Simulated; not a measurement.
# ReCsCl3, r2SCAN: a self-consistent calculation at fixed positions

Program: an electronic-structure code (development build), plane waves with its own PAW datasets. The cell is a known structure type with other elements put in, then strained and with its atoms displaced. It was generated, and needn't be a real material.

## Input

Lengths are in Å, energies in eV and positions fractional. Keys for the starting density, mixing and convergence are left out.

```yaml
crystal:
  lattice:
    - [5.368836, 0.129073, 0.021763]
    - [0.129073, 5.297132, 0.108786]
    - [0.021763, 0.108786, 5.057234]
  atoms:
    - { symbol: Re, position: [0.504709, 0.484034, 0.523158] }
    - { symbol: Cs, position: [0.992926, 0.00402, 0.974476] }
    - { symbol: Cl, position: [0.506819, 0.495362, 0.993414] }
    - { symbol: Cl, position: [0.996505, 0.455796, 0.497124] }
    - { symbol: Cl, position: [0.533656, 0.998957, 0.49308] }
kpoints:
  mp_grid: { grid: [4, 4, 4], shift: [0.5, 0.0, 0.5] }
magnetization:
  spin_polarized: false
scf:
  occupations: { method: fermi_dirac }
  lower_state_search: "off"
hamiltonian:
  pseudopotentials: { kind: paw }
  xc: r2scan
basis:
  ecutwfc: 500
```

## Result

- Free energy: -19820.3013 eV per cell, -3964.0603 eV per atom (its zero depends on the PAW datasets)
- Energy extrapolated to zero smearing: -19820.2191 eV per cell
- Valence electrons: 45
- k-points at the start of the run: 32
- Spin: not polarised

Electrons near each atom are the smooth valence density's integral over a sphere (radii in Å: Re 1.40, Cs 1.40, Cl 1.28). The spheres may overlap, only waves up to 11 Å⁻¹ are summed, and the values aren't ionic charges.

| Atom | Electrons |
|---|---|
| Re 1 | 13.21 |
| Cs 2 | 6.68 |
| Cl 3 | 6.28 |
| Cl 4 | 6.21 |
| Cl 5 | 6.22 |

Long-wave Fourier components of the smooth valence density, as its integral over the cell times exp(-iG·r), in electrons:

| h k l | d, Å | Re | Im |
|---|---|---|---|
| 1 0 0 | 5.364 | -11.5 | 2.20 |
| 0 1 0 | 5.289 | -11.3 | -3.05 |
| 0 0 1 | 5.054 | -11.5 | 2.55 |
| 1 1 0 | 3.860 | 10.2 | 0.32 |
| 0 1 1 | 3.733 | 9.43 | 0.88 |
| 1 0 1 | 3.691 | 9.24 | -1.82 |
| 1 -1 0 | 3.679 | 9.61 | 0.79 |
| 1 0 -1 | 3.666 | 9.27 | -0.08 |
| 0 1 -1 | 3.580 | 8.74 | 2.97 |
| 1 1 1 | 3.121 | 5.48 | 1.92 |
| 1 1 -1 | 3.017 | 5.23 | -2.33 |
| 1 -1 -1 | 3.009 | 4.99 | -2.68 |
| 1 -1 1 | 2.940 | 5.09 | 1.40 |
| 2 0 0 | 2.682 | 17.9 | -1.53 |

This state isn't known to be the ground state.
